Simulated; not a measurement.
# Sr2InHF6, r2SCAN: a self-consistent calculation at fixed positions

Program: an electronic-structure code (development build), plane waves with its own PAW datasets. The cell is a slab in vacuum. It was generated, and needn't be a real material.

## Input

Lengths are in Å, energies in eV and positions fractional. Keys for the starting density, mixing and convergence are left out.

```yaml
crystal:
  lattice:
    - [6.018394, 0.0, 0.0]
    - [-0.008447, -5.667794, 0.0]
    - [0.0, 0.0, 16.386213]
  atoms:
    - { symbol: Sr, position: [0.378995, 0.133028, 0.063785] }
    - { symbol: Sr, position: [0.882241, 0.622395, 0.061726] }
    - { symbol: In, position: [0.37826, 0.63356, 0.182824] }
    - { symbol: H, position: [0.880013, 0.133742, 0.185124] }
    - { symbol: F, position: [0.376689, 0.626287, 0.057958] }
    - { symbol: F, position: [0.880212, 0.119147, 0.068591] }
    - { symbol: F, position: [0.60469, 0.918103, 0.186502] }
    - { symbol: F, position: [0.105022, 0.854231, 0.183551] }
    - { symbol: F, position: [0.15999, 0.353332, 0.184544] }
    - { symbol: F, position: [0.661649, 0.405448, 0.186726] }
kpoints:
  mp_grid: { grid: [3, 3, 1], shift: [0.0, 0.0, 0.0] }
magnetization:
  spin_polarized: false
scf:
  occupations: { method: fermi_dirac }
  lower_state_search: "off"
hamiltonian:
  pseudopotentials: { kind: paw }
  xc: r2scan
basis:
  ecutwfc: 500
```

## Result

- Free energy: -17601.0446 eV per cell, -1760.1045 eV per atom (its zero depends on the PAW datasets)
- Energy extrapolated to zero smearing: -17600.9917 eV per cell
- Valence electrons: 76
- k-points at the start of the run: 5
- Spin: not polarised

Electrons near each atom are the smooth valence density's integral over a sphere (radii in Å: Sr 1.40, In 1.40, H 0.66, F 0.96). The spheres may overlap, only waves up to 11 Å⁻¹ are summed, and the values aren't ionic charges.

| Atom | Electrons |
|---|---|
| Sr 1 | 7.87 |
| Sr 2 | 7.86 |
| In 3 | 11.66 |
| H 4 | 0.37 |
| F 5 | 6.74 |
| F 6 | 6.65 |
| F 7 | 6.68 |
| F 8 | 6.70 |
| F 9 | 6.70 |
| F 10 | 6.68 |

Long-wave Fourier components of the smooth valence density, as its integral over the cell times exp(-iG·r), in electrons:

| h k l | d, Å | Re | Im |
|---|---|---|---|
| 0 0 1 | 16.386 | 47.0 | -50.9 |
| 0 0 2 | 8.193 | -5.88 | -51.2 |
| 1 0 0 | 6.018 | -6.81 | -6.97 |
| 0 1 0 | 5.668 | -6.25 | 6.54 |
| 1 0 1 | 5.649 | -8.47 | 2.88 |
| 1 0 -1 | 5.649 | 3.24 | -9.22 |
| 0 0 3 | 5.462 | -25.4 | -13.1 |
| 0 1 1 | 5.356 | 2.88 | 7.97 |
| 0 1 -1 | 5.356 | -8.31 | -2.43 |
| 1 0 2 | 4.850 | -0.42 | 7.78 |
| 1 0 -2 | 4.850 | 9.16 | -0.77 |
| 0 1 2 | 4.661 | 7.46 | 0.19 |
| 0 1 -2 | 4.661 | -0.96 | -7.52 |
| 1 -1 0 | 4.129 | -0.61 | 9.34 |

This state isn't known to be the ground state.
